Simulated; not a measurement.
# Cs2Co2Cl6, r2SCAN: a self-consistent calculation at fixed positions

Program: an electronic-structure code (development build), plane waves with its own PAW datasets. The cell matches entry 1539115 of the Crystallography Open Database, at 0.995 times its volume per atom.

## Input

Lengths are in Å, energies in eV and positions fractional. Keys for the starting density, mixing and convergence are left out.

```yaml
crystal:
  lattice:
    - [7.190556, 0.0, 0.0]
    - [-3.595278, 6.227205, 0.0]
    - [0.0, 0.0, 6.021999]
  atoms:
    - { symbol: Cs, position: [0.3333, 0.6667, 0.75] }
    - { symbol: Cs, position: [0.6666, 0.3333, 0.25] }
    - { symbol: Co, position: [0.0, 0.0, 0.0] }
    - { symbol: Co, position: [0.0, 0.0, 0.5] }
    - { symbol: Cl, position: [0.1545, 0.8455, 0.25] }
    - { symbol: Cl, position: [0.309, 0.1545, 0.75] }
    - { symbol: Cl, position: [0.1545, 0.309, 0.25] }
    - { symbol: Cl, position: [0.8455, 0.1545, 0.75] }
    - { symbol: Cl, position: [0.691, 0.8455, 0.25] }
    - { symbol: Cl, position: [0.8455, 0.691, 0.75] }
kpoints:
  mp_grid: { grid: [3, 3, 3], shift: [0.0, 0.0, 0.5] }
magnetization:
  spin_polarized: false
scf:
  occupations: { method: fermi_dirac, width: 0.0114 }
  lower_state_search: "off"
hamiltonian:
  pseudopotentials: { kind: paw }
  xc: r2scan
basis:
  ecutwfc: 500
```

## Result

- Free energy: -28148.9186 eV per cell, -2814.8919 eV per atom (its zero depends on the PAW datasets)
- Energy extrapolated to zero smearing: -28148.9129 eV per cell
- Valence electrons: 94
- k-points at the start of the run: 8
- Spin: not polarised

Electrons near each atom are the smooth valence density's integral over a sphere (radii in Å: Cs 1.40, Co 1.39, Cl 1.28). The spheres may overlap, only waves up to 11 Å⁻¹ are summed, and the values aren't ionic charges.

| Atom | Electrons |
|---|---|
| Cs 1 | 6.69 |
| Cs 2 | 6.69 |
| Co 3 | 16.30 |
| Co 4 | 16.30 |
| Cl 5 | 6.24 |
| Cl 6 | 6.24 |
| Cl 7 | 6.23 |
| Cl 8 | 6.24 |
| Cl 9 | 6.24 |
| Cl 10 | 6.23 |

Long-wave Fourier components of the smooth valence density, as its integral over the cell times exp(-iG·r), in electrons:

| h k l | d, Å | Re | Im |
|---|---|---|---|
| 0 1 0 | 6.227 | 33.7 | 0.00 |
| 1 0 0 | 6.227 | 33.7 | 0.00 |
| 1 -1 0 | 6.227 | 33.7 | 0.00 |
| 0 1 1 | 4.329 | -1.53 | 0.00 |
| 0 1 -1 | 4.329 | 1.53 | 0.00 |
| 1 0 1 | 4.329 | 1.53 | 0.00 |
| 1 0 -1 | 4.329 | -1.53 | 0.00 |
| 1 -1 1 | 4.329 | -1.53 | 0.00 |
| 1 -1 -1 | 4.329 | 1.53 | 0.00 |
| 1 1 0 | 3.595 | 26.7 | 0.00 |
| 1 -2 0 | 3.595 | 26.7 | 0.00 |
| 2 -1 0 | 3.595 | 26.7 | 0.01 |
| 0 2 0 | 3.114 | 11.4 | 0.00 |
| 2 0 0 | 3.114 | 11.4 | 0.00 |

This state isn't known to be the ground state.
